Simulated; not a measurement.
# Ti4O6, PBE: a self-consistent calculation at fixed positions

Program: an electronic-structure code (development build), plane waves with its own PAW datasets. The cell is strained, with displaced atoms. It was generated, and needn't be a real material.

## Input

Lengths are in Å, energies in eV and positions fractional. Keys for the starting density, mixing and convergence are left out.

```yaml
crystal:
  lattice:
    - [5.58866381, 0.00536583, 0.02668483]
    - [3.06219174, 4.67810537, -0.00585492]
    - [3.08018182, 1.63712862, 4.37904596]
  atoms:
    - { symbol: Ti, position: [0.10766753, 0.08900955, 0.10323268] }
    - { symbol: Ti, position: [0.41520566, 0.40736261, 0.37628418] }
    - { symbol: Ti, position: [0.90769158, 0.90704879, 0.89325077] }
    - { symbol: Ti, position: [0.60122668, 0.60121406, 0.60180025] }
    - { symbol: O, position: [0.69271432, 0.80557502, 0.25091201] }
    - { symbol: O, position: [0.24878793, 0.7101235, 0.79165367] }
    - { symbol: O, position: [0.79630483, 0.24826229, 0.70606849] }
    - { symbol: O, position: [0.30112531, 0.20413239, 0.74515951] }
    - { symbol: O, position: [0.74825672, 0.30427913, 0.2021975] }
    - { symbol: O, position: [0.18563195, 0.75931613, 0.30720952] }
kpoints:
  mp_grid: { grid: [4, 4, 4], shift: [0.5, 0.5, 0.5] }
magnetization:
  spin_polarized: false
scf:
  occupations: { method: fermi_dirac }
  lower_state_search: "off"
hamiltonian:
  pseudopotentials: { kind: paw }
  xc: pbe
basis:
  ecutwfc: 420
```

## Result

- Free energy: -13394.2553 eV per cell, -1339.4255 eV per atom (its zero depends on the PAW datasets)
- Energy extrapolated to zero smearing: -13394.2173 eV per cell
- Valence electrons: 84
- k-points at the start of the run: 32
- Spin: not polarised

Electrons near each atom are the smooth valence density's integral over a sphere (radii in Å: Ti 1.40, O 0.95). The spheres may overlap, only waves up to 11 Å⁻¹ are summed, and the values aren't ionic charges.

| Atom | Electrons |
|---|---|
| Ti 1 | 14.88 |
| Ti 2 | 14.82 |
| Ti 3 | 15.06 |
| Ti 4 | 14.79 |
| O 5 | 6.16 |
| O 6 | 6.31 |
| O 7 | 6.27 |
| O 8 | 6.09 |
| O 9 | 6.35 |
| O 10 | 6.29 |

Long-wave Fourier components of the smooth valence density, as its integral over the cell times exp(-iG·r), in electrons:

| h k l | d, Å | Re | Im |
|---|---|---|---|
| 1 1 1 | 4.678 | 0.51 | 0.08 |
| 0 1 0 | 4.386 | 1.03 | 0.61 |
| 0 0 1 | 4.371 | 0.04 | -0.58 |
| 1 0 0 | 4.353 | -0.41 | 0.19 |
| 1 0 1 | 3.868 | 19.0 | 0.35 |
| 1 1 0 | 3.841 | 21.9 | -0.62 |
| 0 1 1 | 3.830 | 19.2 | -0.24 |
| 1 1 2 | 2.792 | -30.8 | -0.02 |
| 1 2 1 | 2.789 | -29.3 | 1.01 |
| 2 1 1 | 2.786 | -29.3 | 0.83 |
| 0 1 -1 | 2.668 | 17.7 | -1.52 |
| 1 -1 0 | 2.656 | 17.7 | -1.87 |
| 1 0 -1 | 2.641 | 17.2 | -1.70 |
| 2 1 2 | 2.403 | -0.58 | 0.78 |

This state isn't known to be the ground state.
